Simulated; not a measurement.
# Cs2InAgCl6, PBE0: a self-consistent calculation at fixed positions

Program: an electronic-structure code (development build), plane waves with its own PAW datasets. The cell is strained, with displaced atoms. It was generated, and needn't be a real material.

## Input

Lengths are in Å, energies in eV and positions fractional. Keys for the starting density, mixing and convergence are left out.

```yaml
crystal:
  lattice:
    - [0.104168, 5.328982, 5.422032]
    - [5.125973, 0.251764, 5.274436]
    - [5.34489, 5.400303, 0.032847]
  atoms:
    - { symbol: Cs, position: [0.233791, 0.278301, 0.224605] }
    - { symbol: Cs, position: [0.737685, 0.731872, 0.742541] }
    - { symbol: In, position: [0.980926, 0.010776, 0.020514] }
    - { symbol: Ag, position: [0.524582, 0.501837, 0.484948] }
    - { symbol: Cl, position: [0.738737, 0.279262, 0.242337] }
    - { symbol: Cl, position: [0.237437, 0.758118, 0.244619] }
    - { symbol: Cl, position: [0.225638, 0.755745, 0.785714] }
    - { symbol: Cl, position: [0.785362, 0.246569, 0.753335] }
    - { symbol: Cl, position: [0.212567, 0.235895, 0.806178] }
    - { symbol: Cl, position: [0.780168, 0.772941, 0.254502] }
kpoints:
  mp_grid: { grid: [2, 2, 2], shift: [0, 0, 0] }
magnetization:
  spin_polarized: false
scf:
  occupations: { method: cold, width: 0.0219 }
hamiltonian:
  pseudopotentials: { kind: paw }
  xc: pbe0
basis:
  ecutwfc: 420
```

## Result

The hybrid ran on the mesh above. Its free energy and density were then corrected to a 3×3×3 mesh, by adding the change that a PBE run showed between the two meshes.

- Free energy: -31040.0519 eV per cell, -3104.0052 eV per atom (its zero depends on the PAW datasets)
- Valence electrons: 92
- k-points at the start of the run: 8
- Spin: not polarised

Electrons near each atom are the smooth valence density's integral over a sphere (radii in Å: Cs 1.40, In 1.40, Ag 1.40, Cl 1.28). The spheres may overlap, only waves up to 11 Å⁻¹ are summed, and the values aren't ionic charges.

| Atom | Electrons |
|---|---|
| Cs 1 | 6.69 |
| Cs 2 | 6.69 |
| In 3 | 11.50 |
| Ag 4 | 17.88 |
| Cl 5 | 6.30 |
| Cl 6 | 6.26 |
| Cl 7 | 6.25 |
| Cl 8 | 6.28 |
| Cl 9 | 6.27 |
| Cl 10 | 6.31 |

Long-wave Fourier components of the smooth valence density, as its integral over the cell times exp(-iG·r), in electrons:

| h k l | d, Å | Re | Im |
|---|---|---|---|
| 1 1 1 | 6.211 | -1.06 | -0.05 |
| 0 0 1 | 6.162 | -1.40 | -3.39 |
| 1 0 0 | 6.043 | -0.90 | 3.79 |
| 0 1 0 | 5.823 | -6.97 | -0.40 |
| 1 1 0 | 5.328 | 26.4 | -3.78 |
| 1 0 1 | 5.229 | 26.2 | -4.26 |
| 0 1 1 | 5.175 | 25.7 | -1.81 |
| 2 1 1 | 3.799 | 23.4 | 2.35 |
| 1 1 2 | 3.799 | 22.0 | -0.36 |
| 1 0 -1 | 3.756 | 23.0 | -5.86 |
| 1 2 1 | 3.670 | 22.5 | 1.46 |
| 0 1 -1 | 3.668 | 22.2 | -3.48 |
| 1 -1 0 | 3.568 | 21.7 | -0.47 |
| 2 1 2 | 3.236 | -5.35 | 0.74 |

This state isn't known to be the ground state.
